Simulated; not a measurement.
# N, PBE: a self-consistent calculation at fixed positions

Program: an electronic-structure code (development build), plane waves with its own PAW datasets. The system is an isolated atom, molecule or cluster in a periodic box.

## Input

Lengths are in Å, energies in eV and positions fractional. Keys for the starting density, mixing and convergence are left out.

```yaml
crystal:
  lattice:
    - [9.771702, 0.0, 0.0]
    - [0.0, 9.771702, 0.0]
    - [0.0, 0.0, 9.771702]
  atoms:
    - { symbol: "N", position: [0.5, 0.5, 0.5], spin: 3.0 }
kpoints:
  mp_grid: { grid: [1, 1, 1], shift: [0.0, 0.0, 0.0] }
magnetization:
  spin_polarized: true
scf:
  occupations: { method: gaussian, width: 0.0459 }
hamiltonian:
  pseudopotentials: { kind: paw }
  xc: pbe
basis:
  ecutwfc: 420
```

## Result

- Free energy: -378.7299 eV per cell, -378.7299 eV per atom (its zero depends on the PAW datasets)
- Energy extrapolated to zero smearing: -378.7299 eV per cell
- Valence electrons: 5
- k-points at the start of the run: 1
- Spin: collinear
- Total spin moment of the cell: about 3.0 μB

Electrons near each atom are the smooth valence density's integral over a sphere (radii in Å: N 1.02). The spheres may overlap, only waves up to 11 Å⁻¹ are summed, and the values aren't ionic charges. The spin moments are the program's own, from other spheres that don't overlap.

| Atom | Electrons | Spin moment, μB |
|---|---|---|
| N 1 | 4.03 | 3.00 |

Long-wave Fourier components of the smooth valence density, as its integral over the cell times exp(-iG·r), in electrons:

| h k l | d, Å | Re | Im |
|---|---|---|---|
| 0 0 1 | 9.772 | -4.77 | 0.00 |
| 0 1 0 | 9.772 | -4.77 | 0.00 |
| 1 0 0 | 9.772 | -4.77 | 0.00 |
| 0 1 1 | 6.910 | 4.55 | 0.00 |
| 0 1 -1 | 6.910 | 4.55 | 0.00 |
| 1 0 1 | 6.910 | 4.55 | 0.00 |
| 1 0 -1 | 6.910 | 4.55 | 0.00 |
| 1 1 0 | 6.910 | 4.55 | 0.00 |
| 1 -1 0 | 6.910 | 4.55 | 0.00 |
| 1 1 1 | 5.642 | -4.35 | 0.00 |
| 1 1 -1 | 5.642 | -4.35 | 0.00 |
| 1 -1 1 | 5.642 | -4.35 | 0.00 |
| 1 -1 -1 | 5.642 | -4.35 | 0.00 |
| 0 0 2 | 4.886 | 4.16 | 0.00 |

This state isn't known to be the ground state.
